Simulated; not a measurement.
# Rb2Cl6V2, PBEsol with on-site exact exchange: a self-consistent calculation at fixed positions

Program: an electronic-structure code (development build), plane waves with its own PAW datasets. The cell is strained, with displaced atoms. It was generated, and needn't be a real material.

## Input

Lengths are in Å, energies in eV and positions fractional. Keys for the starting density, mixing and convergence are left out.

```yaml
crystal:
  lattice:
    - [7.208638, 0.066915, -0.029194]
    - [-3.546369, 5.686313, -0.015542]
    - [-0.02478, -0.02954, 6.087228]
  atoms:
    - { symbol: Rb, position: [0.334332, 0.679605, 0.754643] }
    - { symbol: Rb, position: [0.680746, 0.307652, 0.281277] }
    - { symbol: Cl, position: [0.149849, 0.31583, 0.250752] }
    - { symbol: Cl, position: [0.845113, 0.15188, 0.717317] }
    - { symbol: Cl, position: [0.6709, 0.84789, 0.252766] }
    - { symbol: Cl, position: [0.83246, 0.640899, 0.759055] }
    - { symbol: Cl, position: [0.204617, 0.901905, 0.238672] }
    - { symbol: Cl, position: [0.318914, 0.164662, 0.757296] }
    - { symbol: V, position: [0.000992, 0.966991, 0.993135], spin: 2.0 }
    - { symbol: V, position: [0.975089, 0.00042, 0.473662], spin: 2.0 }
kpoints:
  mp_grid: { grid: [3, 3, 3], shift: [0.5, 0.5, 0.0] }
magnetization:
  spin_polarized: true
scf:
  occupations: { method: fermi_dirac }
hamiltonian:
  pseudopotentials: { kind: paw }
  xc: pbesol
  hubbard:
    projectors: all-electron-ortho-atomic
    sites: [{ species: V, l: d, exx: { coeff: 0.2 } }]
basis:
  ecutwfc: 420
```

## Result

- Free energy: -18578.0083 eV per cell, -1857.8008 eV per atom (its zero depends on the PAW datasets)
- Energy extrapolated to zero smearing: -18578.0083 eV per cell
- Valence electrons: 86
- k-points at the start of the run: 14
- Spin: collinear
- Total spin moment of the cell: about 0.0 μB

Electrons near each atom are the smooth valence density's integral over a sphere (radii in Å: Rb 1.40, Cl 1.28, V 1.40). The spheres may overlap, only waves up to 11 Å⁻¹ are summed, and the values aren't ionic charges. The spin moments are the program's own, from other spheres that don't overlap.

| Atom | Electrons | Spin moment, μB |
|---|---|---|
| Rb 1 | 7.44 | 0.00 |
| Rb 2 | 7.46 | 0.00 |
| Cl 3 | 6.32 | 0.01 |
| Cl 4 | 6.31 | 0.02 |
| Cl 5 | 6.30 | 0.02 |
| Cl 6 | 6.27 | -0.02 |
| Cl 7 | 6.33 | -0.02 |
| Cl 8 | 6.24 | -0.01 |
| V 9 | 12.12 | -2.24 |
| V 10 | 12.27 | 2.21 |

Long-wave Fourier components of the smooth valence density, as its integral over the cell times exp(-iG·r), in electrons:

| h k l | d, Å | Re | Im |
|---|---|---|---|
| 1 0 0 | 6.152 | 22.2 | 1.38 |
| 0 0 1 | 6.087 | -1.36 | -1.36 |
| 1 -1 0 | 6.045 | 20.4 | 0.13 |
| 0 1 0 | 5.719 | 25.1 | -0.48 |
| 1 0 -1 | 4.353 | -1.99 | -3.48 |
| 1 0 1 | 4.301 | 2.43 | -4.66 |
| 1 -1 -1 | 4.292 | 1.37 | -3.97 |
| 1 -1 1 | 4.286 | 0.95 | -5.38 |
| 0 1 -1 | 4.189 | 3.69 | 8.72 |
| 0 1 1 | 4.147 | -4.02 | -0.07 |
| 2 -1 0 | 3.604 | 19.0 | -0.33 |
| 1 1 0 | 3.397 | 18.4 | -0.84 |
| 1 -2 0 | 3.343 | 18.8 | -2.04 |
| 2 -1 -1 | 3.112 | 0.67 | -3.99 |

This state isn't known to be the ground state.
